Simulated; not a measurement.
# Sn2N4S4C4, r2SCAN: a self-consistent calculation at fixed positions

Program: an electronic-structure code (development build), plane waves with its own PAW datasets. The cell is a slab in vacuum. It was generated, and needn't be a real material.

## Input

Lengths are in Å, energies in eV and positions fractional. Keys for the starting density, mixing and convergence are left out.

```yaml
crystal:
  lattice:
    - [10.509914, 0.0, 0.0]
    - [1.002885, 5.721219, 0.0]
    - [0.0, 0.0, 21.16528185]
  atoms:
    - { symbol: Sn, position: [0.261395, 0.166079, 0.42760943] }
    - { symbol: Sn, position: [0.772344, 0.787123, 0.57910872] }
    - { symbol: "N", position: [0.905794, 0.751521, 0.40160108] }
    - { symbol: "N", position: [0.131867, 0.18481, 0.59839892] }
    - { symbol: "N", position: [0.369531, 0.384586, 0.58740382] }
    - { symbol: "N", position: [0.658626, 0.587993, 0.41794144] }
    - { symbol: S, position: [0.426856, 0.831976, 0.55967523] }
    - { symbol: S, position: [0.604591, 0.129204, 0.44667681] }
    - { symbol: C, position: [0.401862, 0.565169, 0.57820472] }
    - { symbol: C, position: [0.637072, 0.381342, 0.42894105] }
    - { symbol: C, position: [0.014807, 0.748818, 0.43862704] }
    - { symbol: C, position: [0.023605, 0.234433, 0.5671631] }
    - { symbol: S, position: [0.13752, 0.684871, 0.47789388] }
    - { symbol: S, position: [0.89287, 0.249208, 0.53678327] }
kpoints:
  mp_grid: { grid: [2, 3, 1], shift: [0.0, 0.5, 0.0] }
magnetization:
  spin_polarized: false
scf:
  occupations: { method: fermi_dirac, width: 0.0494 }
  lower_state_search: "off"
hamiltonian:
  pseudopotentials: { kind: paw }
  xc: r2scan
efield:
  axis: 3
  dipole_correction: true
  amplitude: -0.174
basis:
  ecutwfc: 500
```

## Result

- Free energy: -18233.1896 eV per cell, -1302.3707 eV per atom (its zero depends on the PAW datasets)
- Energy extrapolated to zero smearing: -18233.1869 eV per cell
- Valence electrons: 88
- k-points at the start of the run: 4
- Spin: not polarised

Electrons near each atom are the smooth valence density's integral over a sphere (radii in Å: Sn 1.40, N 1.02, S 1.32, C 1.06). The spheres may overlap, only waves up to 11 Å⁻¹ are summed, and the values aren't ionic charges.

| Atom | Electrons |
|---|---|
| Sn 1 | 11.73 |
| Sn 2 | 11.74 |
| N 3 | 4.71 |
| N 4 | 4.89 |
| N 5 | 5.23 |
| N 6 | 4.96 |
| S 7 | 5.48 |
| S 8 | 5.59 |
| C 9 | 4.82 |
| C 10 | 4.53 |
| C 11 | 4.41 |
| C 12 | 4.67 |
| S 13 | 5.79 |
| S 14 | 5.85 |

Long-wave Fourier components of the smooth valence density, as its integral over the cell times exp(-iG·r), in electrons:

| h k l | d, Å | Re | Im |
|---|---|---|---|
| 0 0 1 | 21.165 | -78.0 | 1.77 |
| 0 0 2 | 10.583 | 51.7 | -2.60 |
| 1 0 0 | 10.352 | 2.66 | -0.47 |
| 1 0 1 | 9.299 | -3.07 | 0.73 |
| 1 0 -1 | 9.299 | -1.78 | 0.40 |
| 1 0 2 | 7.400 | 3.79 | -1.30 |
| 1 0 -2 | 7.400 | 0.01 | -0.30 |
| 0 0 3 | 7.055 | -17.8 | 2.01 |
| 1 0 3 | 5.830 | -5.42 | 2.14 |
| 1 0 -3 | 5.830 | 2.34 | 0.07 |
| 0 1 0 | 5.721 | 1.49 | 0.39 |
| 0 1 1 | 5.523 | -2.86 | -0.45 |
| 0 1 -1 | 5.523 | -0.03 | 0.04 |
| 1 1 0 | 5.419 | -13.8 | -0.42 |

This state isn't known to be the ground state.
